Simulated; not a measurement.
# Zn4C4N8Cl, PBE: a self-consistent calculation at fixed positions

Program: an electronic-structure code (development build), plane waves with its own PAW datasets. The cell is a crystal's, with a point defect. It was generated, and needn't be a real material.

## Input

Lengths are in Å, energies in eV and positions fractional. Keys for the starting density, mixing and convergence are left out.

```yaml
crystal:
  lattice:
    - [0.000523, -0.028534, 5.816367]
    - [4.661427, -4.710376, 2.93173]
    - [4.656735, 4.706208, -2.930881]
  atoms:
    - { symbol: Zn, position: [0.408624, 0.678488, 0.1952] }
    - { symbol: Zn, position: [0.918325, 0.204185, 0.302982] }
    - { symbol: Zn, position: [0.868508, 0.323334, 0.797979] }
    - { symbol: Zn, position: [0.818461, 0.821016, 0.712996] }
    - { symbol: C, position: [0.443157, 0.672119, 0.818314] }
    - { symbol: C, position: [0.855863, 0.813388, 0.308051] }
    - { symbol: C, position: [0.314637, 0.300593, 0.182703] }
    - { symbol: C, position: [0.369018, 0.167872, 0.693478] }
    - { symbol: "N", position: [0.230077, 0.755594, 0.851808] }
    - { symbol: "N", position: [0.023886, 0.870221, 0.258941] }
    - { symbol: "N", position: [0.123324, 0.226832, 0.120684] }
    - { symbol: "N", position: [0.653625, 0.099053, 0.720326] }
    - { symbol: "N", position: [0.53131, 0.362017, 0.238072] }
    - { symbol: "N", position: [0.717928, 0.783205, 0.367294] }
    - { symbol: "N", position: [0.642254, 0.63425, 0.749706] }
    - { symbol: "N", position: [0.12752, 0.221571, 0.632073] }
    - { symbol: Cl, position: [0.260293, 0.591143, 0.49608] }
kpoints:
  mp_grid: { grid: [4, 3, 3], shift: [0.0, 0.0, 0.5] }
magnetization:
  spin_polarized: false
scf:
  occupations: { method: fermi_dirac }
  lower_state_search: "off"
hamiltonian:
  pseudopotentials: { kind: paw }
  xc: pbe
basis:
  ecutwfc: 420
```

## Result

- Free energy: -18423.7322 eV per cell, -1083.7490 eV per atom (its zero depends on the PAW datasets)
- Energy extrapolated to zero smearing: -18423.6340 eV per cell
- Valence electrons: 111
- k-points at the start of the run: 19
- Spin: not polarised

Electrons near each atom are the smooth valence density's integral over a sphere (radii in Å: Zn 1.40, C 1.06, N 1.02, Cl 1.28). The spheres may overlap, only waves up to 11 Å⁻¹ are summed, and the values aren't ionic charges.

| Atom | Electrons |
|---|---|
| Zn 1 | 11.07 |
| Zn 2 | 11.26 |
| Zn 3 | 11.11 |
| Zn 4 | 11.57 |
| C 5 | 4.82 |
| C 6 | 5.08 |
| C 7 | 4.44 |
| C 8 | 4.71 |
| N 9 | 5.23 |
| N 10 | 4.95 |
| N 11 | 5.07 |
| N 12 | 4.95 |
| N 13 | 5.02 |
| N 14 | 5.45 |
| N 15 | 5.06 |
| N 16 | 5.34 |
| Cl 17 | 6.27 |

Long-wave Fourier components of the smooth valence density, as its integral over the cell times exp(-iG·r), in electrons:

| h k l | d, Å | Re | Im |
|---|---|---|---|
| 0 1 0 | 6.616 | -2.94 | 3.30 |
| 0 0 1 | 6.610 | -5.75 | 0.73 |
| 1 1 -1 | 4.966 | 6.15 | 5.71 |
| 1 1 0 | 4.934 | 13.0 | -7.28 |
| 1 0 -1 | 4.934 | 8.97 | -6.83 |
| 1 0 0 | 4.923 | 7.41 | 7.98 |
| 0 1 -1 | 4.694 | -1.94 | -3.39 |
| 0 1 1 | 4.659 | -5.34 | -0.65 |
| 1 2 -1 | 3.416 | 18.8 | 20.5 |
| 1 1 -2 | 3.414 | -14.1 | -4.95 |
| 1 2 0 | 3.399 | -27.0 | 12.0 |
| 1 0 -2 | 3.397 | 10.6 | -28.1 |
| 1 -1 0 | 3.387 | 10.9 | 22.9 |
| 1 0 1 | 3.386 | -16.5 | -3.76 |

This state isn't known to be the ground state.
